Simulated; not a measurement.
# SeCs2Cl6, r2SCAN: a self-consistent calculation at fixed positions

Program: an electronic-structure code (development build), plane waves with its own PAW datasets. The cell is a known structure type with other elements put in, at an estimated volume. It was generated, and needn't be a real material.

## Input

Lengths are in Å, energies in eV and positions fractional. Keys for the starting density, mixing and convergence are left out.

```yaml
crystal:
  lattice:
    - [0.0, 5.007613, 5.007613]
    - [5.007613, 0.0, 5.007613]
    - [5.007613, 5.007613, 0.0]
  atoms:
    - { symbol: Se, position: [0.0, 0.0, 0.0], spin: 0.1111 }
    - { symbol: Cs, position: [0.25, 0.25, 0.25], spin: 0.1111 }
    - { symbol: Cs, position: [0.75, 0.75, 0.75], spin: 0.1111 }
    - { symbol: Cl, position: [0.76, 0.24, 0.24], spin: 0.1111 }
    - { symbol: Cl, position: [0.24, 0.76, 0.24], spin: 0.1111 }
    - { symbol: Cl, position: [0.24, 0.76, 0.76], spin: 0.1111 }
    - { symbol: Cl, position: [0.76, 0.24, 0.76], spin: 0.1111 }
    - { symbol: Cl, position: [0.24, 0.24, 0.76], spin: 0.1111 }
    - { symbol: Cl, position: [0.76, 0.76, 0.24], spin: 0.1111 }
kpoints:
  mp_grid: { grid: [3, 3, 3], shift: [0.0, 0.0, 0.0] }
magnetization:
  spin_polarized: true
scf:
  occupations: { method: fermi_dirac, width: 0.0496 }
hamiltonian:
  pseudopotentials: { kind: paw }
  xc: r2scan
basis:
  ecutwfc: 500
total_charge: 1.0
```

## Result

- Free energy: -23366.1136 eV per cell, -2596.2348 eV per atom (its zero depends on the PAW datasets)
- Energy extrapolated to zero smearing: -23366.0971 eV per cell
- Valence electrons: 75
- k-points at the start of the run: 4
- Spin: collinear, with every site's spin moment under 0.01 μB

Electrons near each atom are the smooth valence density's integral over a sphere (radii in Å: Se 1.40, Cs 1.40, Cl 1.28). The spheres may overlap, only waves up to 11 Å⁻¹ are summed, and the values aren't ionic charges.

| Atom | Electrons |
|---|---|
| Se 1 | 14.80 |
| Cs 2 | 6.69 |
| Cs 3 | 6.69 |
| Cl 4 | 6.11 |
| Cl 5 | 6.11 |
| Cl 6 | 6.11 |
| Cl 7 | 6.11 |
| Cl 8 | 6.11 |
| Cl 9 | 6.11 |

Long-wave Fourier components of the smooth valence density, as its integral over the cell times exp(-iG·r), in electrons:

| h k l | d, Å | Re | Im |
|---|---|---|---|
| 0 0 1 | 5.782 | 16.1 | 0.00 |
| 0 1 0 | 5.782 | 16.1 | 0.00 |
| 1 0 0 | 5.782 | 16.1 | 0.00 |
| 1 1 1 | 5.782 | 16.1 | 0.00 |
| 0 1 1 | 5.008 | 12.5 | 0.00 |
| 1 0 1 | 5.008 | 12.5 | 0.00 |
| 1 1 0 | 5.008 | 12.5 | 0.00 |
| 0 1 -1 | 3.541 | 11.1 | 0.00 |
| 1 0 -1 | 3.541 | 11.1 | 0.00 |
| 1 1 2 | 3.541 | 11.1 | 0.00 |
| 1 2 1 | 3.541 | 11.1 | 0.00 |
| 1 -1 0 | 3.541 | 11.1 | 0.00 |
| 2 1 1 | 3.541 | 11.1 | 0.00 |
| 0 1 2 | 3.020 | 10.2 | 0.00 |

This state isn't known to be the ground state.
